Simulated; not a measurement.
# SInAs, BLYP: a self-consistent calculation at fixed positions

Program: an electronic-structure code (development build), plane waves with its own PAW datasets. The cell is a known structure type with other elements put in, then strained and with its atoms displaced. It was generated, and needn't be a real material.

## Input

Lengths are in Å, energies in eV and positions fractional. Keys for the starting density, mixing and convergence are left out.

```yaml
crystal:
  lattice:
    - [-0.036437, 3.364788, 3.473716]
    - [3.364513, 0.051352, 3.385927]
    - [3.390555, 3.303041, 0.02531]
  atoms:
    - { symbol: S, position: [0.253186, 0.243437, 0.212635] }
    - { symbol: In, position: [0.000124, 0.971285, 0.989519] }
    - { symbol: As, position: [0.54279, 0.502747, 0.454088] }
kpoints:
  mp_grid: { grid: [5, 5, 5], shift: [0.0, 0.0, 0.5] }
magnetization:
  spin_polarized: false
scf:
  occupations: { method: gaussian, width: 0.1136 }
  lower_state_search: "off"
hamiltonian:
  pseudopotentials: { kind: paw }
  xc: blyp
basis:
  ecutwfc: 420
```

## Result

- Free energy: -11385.7971 eV per cell, -3795.2657 eV per atom (its zero depends on the PAW datasets)
- Energy extrapolated to zero smearing: -11385.7865 eV per cell
- Valence electrons: 34
- k-points at the start of the run: 63
- Spin: not polarised

Electrons near each atom are the smooth valence density's integral over a sphere (radii in Å: S 1.32, In 1.40, As 1.40). The spheres may overlap, only waves up to 11 Å⁻¹ are summed, and the values aren't ionic charges.

| Atom | Electrons |
|---|---|
| S 1 | 5.12 |
| In 2 | 11.33 |
| As 3 | 13.67 |

Long-wave Fourier components of the smooth valence density, as its integral over the cell times exp(-iG·r), in electrons:

| h k l | d, Å | Re | Im |
|---|---|---|---|
| 1 0 0 | 3.966 | -2.11 | -0.64 |
| 1 1 1 | 3.910 | -3.61 | 5.80 |
| 0 0 1 | 3.869 | -1.12 | -6.24 |
| 0 1 0 | 3.831 | -2.45 | -1.81 |
| 1 1 0 | 3.415 | 15.4 | -1.67 |
| 0 1 1 | 3.395 | 15.4 | 4.06 |
| 1 0 1 | 3.307 | 15.8 | 0.08 |
| 1 0 -1 | 2.430 | 15.0 | -5.35 |
| 2 1 1 | 2.417 | 15.6 | -0.37 |
| 1 2 1 | 2.386 | 15.3 | 2.81 |
| 1 -1 0 | 2.372 | 15.5 | -3.25 |
| 1 1 2 | 2.366 | 14.9 | 4.90 |
| 0 1 -1 | 2.337 | 15.1 | -2.10 |
| 2 1 0 | 2.083 | -1.38 | 5.76 |

This state isn't known to be the ground state.
